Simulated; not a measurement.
# W4Zr2, HSE06: a self-consistent calculation at fixed positions

Program: an electronic-structure code (development build), plane waves with its own PAW datasets. The cell is strained, with displaced atoms. It was generated, and needn't be a real material.

## Input

Lengths are in Å, energies in eV and positions fractional. Keys for the starting density, mixing and convergence are left out.

```yaml
crystal:
  lattice:
    - [0.088308, 3.811578, 3.832273]
    - [3.874494, 0.04177, 3.87881]
    - [3.853902, 3.837524, 0.062362]
  atoms:
    - { symbol: W, position: [0.677247, 0.592601, 0.593502], spin: 1.0 }
    - { symbol: W, position: [0.163709, 0.632051, 0.586116], spin: 1.0 }
    - { symbol: W, position: [0.664843, 0.563209, 0.15984], spin: 1.0 }
    - { symbol: W, position: [0.605561, 0.150233, 0.660063], spin: 1.0 }
    - { symbol: Zr, position: [0.961256, 0.026262, 0.994075] }
    - { symbol: Zr, position: [0.256915, 0.276603, 0.182723] }
kpoints:
  mp_grid: { grid: [3, 2, 3], shift: [0, 0, 0] }
magnetization:
  spin_polarized: true
scf:
  occupations: { method: fermi_dirac }
hamiltonian:
  pseudopotentials: { kind: paw }
  xc: hse06
basis:
  ecutwfc: 420
```

## Result

The hybrid ran on the mesh above. Its free energy and density were then corrected to a 4×4×4 mesh, by adding the change that a PBE run showed between the two meshes.

- Free energy: -49912.4550 eV per cell, -8318.7425 eV per atom (its zero depends on the PAW datasets)
- Valence electrons: 80
- k-points at the start of the run: 10
- Spin: collinear, with every site's spin moment under 0.01 μB

Electrons near each atom are the smooth valence density's integral over a sphere (radii in Å: W 1.40, Zr 1.40). The spheres may overlap, only waves up to 11 Å⁻¹ are summed, and the values aren't ionic charges.

| Atom | Electrons |
|---|---|
| W 1 | 12.76 |
| W 2 | 12.72 |
| W 3 | 12.86 |
| W 4 | 12.88 |
| Zr 5 | 10.01 |
| Zr 6 | 10.12 |

Long-wave Fourier components of the smooth valence density, as its integral over the cell times exp(-iG·r), in electrons:

| h k l | d, Å | Re | Im |
|---|---|---|---|
| 1 1 1 | 4.480 | -11.0 | -1.73 |
| 0 1 0 | 4.415 | -12.1 | -0.90 |
| 0 0 1 | 4.384 | -5.41 | 3.58 |
| 1 0 0 | 4.344 | -4.69 | 9.08 |
| 1 1 0 | 3.823 | 3.26 | 1.95 |
| 0 1 1 | 3.818 | 7.60 | -2.70 |
| 1 0 1 | 3.803 | 2.33 | -1.59 |
| 1 2 1 | 2.741 | 11.0 | 2.27 |
| 1 1 2 | 2.719 | 8.99 | 2.42 |
| 2 1 1 | 2.701 | 9.97 | 3.12 |
| 0 1 -1 | 2.691 | 10.1 | -9.63 |
| 1 -1 0 | 2.671 | 7.88 | -4.86 |
| 1 0 -1 | 2.664 | 8.94 | 0.79 |
| 1 2 2 | 2.332 | 11.3 | -10.6 |

This state isn't known to be the ground state.
